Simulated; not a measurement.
# Cs2SnTe4, r2SCAN: a self-consistent calculation at fixed positions

Program: an electronic-structure code (development build), plane waves with its own PAW datasets. The cell is a crystal's, with a point defect. It was generated, and needn't be a real material.

## Input

Lengths are in Å, energies in eV and positions fractional. Keys for the starting density, mixing and convergence are left out.

```yaml
crystal:
  lattice:
    - [-4.330969, 4.360291, 3.656356]
    - [4.442295, -4.42398, 3.862152]
    - [4.379072, 4.472084, -3.731247]
  atoms:
    - { symbol: Cs, position: [0.254152, 0.26641, 0.01915] }
    - { symbol: Cs, position: [0.746433, 0.771462, 0.003421] }
    - { symbol: Sn, position: [0.756863, 0.24311, 0.505003] }
    - { symbol: Te, position: [0.182124, 0.31292, 0.493479] }
    - { symbol: Te, position: [0.329816, 0.809734, 0.143129] }
    - { symbol: Te, position: [0.867099, 0.680235, 0.501818] }
    - { symbol: Te, position: [0.682602, 0.190023, 0.837332] }
kpoints:
  mp_grid: { grid: [3, 3, 3], shift: [0.5, 0.5, 0.0] }
magnetization:
  spin_polarized: false
scf:
  occupations: { method: methfessel_paxton, width: 0.0389 }
  lower_state_search: "off"
hamiltonian:
  pseudopotentials: { kind: paw }
  xc: r2scan
basis:
  ecutwfc: 500
```

## Result

- Free energy: -45392.6284 eV per cell, -6484.6612 eV per atom (its zero depends on the PAW datasets)
- Energy extrapolated to zero smearing: -45392.6274 eV per cell
- Valence electrons: 96
- k-points at the start of the run: 14
- Spin: not polarised

Electrons near each atom are the smooth valence density's integral over a sphere (radii in Å: Cs 1.40, Sn 1.40, Te 1.40). The spheres may overlap, only waves up to 11 Å⁻¹ are summed, and the values aren't ionic charges.

| Atom | Electrons |
|---|---|
| Cs 1 | 6.72 |
| Cs 2 | 6.71 |
| Sn 3 | 12.11 |
| Te 4 | 14.03 |
| Te 5 | 14.02 |
| Te 6 | 13.98 |
| Te 7 | 14.08 |

Long-wave Fourier components of the smooth valence density, as its integral over the cell times exp(-iG·r), in electrons:

| h k l | d, Å | Re | Im |
|---|---|---|---|
| 0 0 1 | 6.275 | -10.5 | -0.01 |
| 1 -1 0 | 6.205 | -11.5 | 1.05 |
| 0 1 0 | 5.806 | -0.32 | -11.8 |
| 0 1 -1 | 5.772 | -3.37 | 12.5 |
| 1 0 0 | 5.675 | 2.81 | 9.67 |
| 1 0 -1 | 5.638 | -0.99 | -10.3 |
| 1 -1 1 | 4.415 | -4.03 | 0.99 |
| 1 -1 -1 | 4.409 | -8.48 | 5.51 |
| 1 1 -1 | 3.758 | 25.8 | -5.33 |
| 0 1 1 | 3.533 | 28.5 | 10.8 |
| 1 -2 0 | 3.530 | -27.5 | -4.54 |
| 1 -2 1 | 3.525 | 36.3 | 5.54 |
| 0 1 -2 | 3.511 | -28.9 | -6.34 |
| 1 0 1 | 3.505 | -34.2 | -7.83 |

This state isn't known to be the ground state.
